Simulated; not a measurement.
# H2Pd2Zr2, a composed functional: a self-consistent calculation at fixed positions

Program: an electronic-structure code (development build), plane waves with its own PAW datasets. The cell is a known structure type with other elements put in, at an estimated volume. It was generated, and needn't be a real material.

## Input

Lengths are in Å, energies in eV and positions fractional. Keys for the starting density, mixing and convergence are left out.

```yaml
crystal:
  lattice:
    - [3.531955, 0.0, 0.0]
    - [1.765977, -5.409125, 0.0]
    - [0.0, 0.0, -4.262053]
  atoms:
    - { symbol: H, position: [0.2152, 0.5696, 0.75] }
    - { symbol: H, position: [0.7848, 0.4304, 0.25] }
    - { symbol: Pd, position: [0.571, 0.858, 0.75] }
    - { symbol: Pd, position: [0.429, 0.142, 0.25] }
    - { symbol: Zr, position: [0.86, 0.28, 0.75] }
    - { symbol: Zr, position: [0.14, 0.72, 0.25] }
kpoints:
  mp_grid: { grid: [4, 2, 3], shift: [0, 0, 0] }
magnetization:
  spin_polarized: false
scf:
  occupations: { method: fermi_dirac }
hamiltonian:
  pseudopotentials: { kind: paw }
  xc:
    exchange: pbe
    correlation: pbe
    exx: [{ coeff: 0.198, omega: 0.644 }, { coeff: 0.085 }]
basis:
  ecutwfc: 420
```

## Result

The hybrid ran on the mesh above. Its free energy and density were then corrected to a 5×4×4 mesh, by adding the change that a PBE run showed between the two meshes.

- Free energy: -22355.3956 eV per cell, -3725.8993 eV per atom (its zero depends on the PAW datasets)
- Valence electrons: 62
- k-points at the start of the run: 12
- Spin: not polarised

Electrons near each atom are the smooth valence density's integral over a sphere (radii in Å: H 0.66, Pd 1.40, Zr 1.40). The spheres may overlap, only waves up to 11 Å⁻¹ are summed, and the values aren't ionic charges.

| Atom | Electrons |
|---|---|
| H 1 | 0.62 |
| H 2 | 0.62 |
| Pd 3 | 17.55 |
| Pd 4 | 17.55 |
| Zr 5 | 9.89 |
| Zr 6 | 9.89 |

Long-wave Fourier components of the smooth valence density, as its integral over the cell times exp(-iG·r), in electrons:

| h k l | d, Å | Re | Im |
|---|---|---|---|
| 0 1 0 | 5.409 | 14.6 | 0.00 |
| 1 0 0 | 3.357 | -14.2 | 0.00 |
| 1 1 0 | 3.357 | -14.2 | 0.00 |
| 0 1 1 | 3.348 | -7.31 | 0.00 |
| 0 1 -1 | 3.348 | 7.31 | 0.00 |
| 0 2 0 | 2.705 | -13.3 | 0.00 |
| 1 0 1 | 2.638 | -15.4 | 0.00 |
| 1 0 -1 | 2.638 | 15.4 | 0.00 |
| 1 1 1 | 2.638 | 15.4 | 0.00 |
| 1 1 -1 | 2.638 | -15.4 | 0.00 |
| 1 2 0 | 2.523 | -13.3 | 0.00 |
| 1 -1 0 | 2.523 | -13.3 | 0.00 |
| 0 2 1 | 2.284 | -19.5 | 0.00 |
| 0 2 -1 | 2.284 | 19.5 | 0.00 |

This state isn't known to be the ground state.
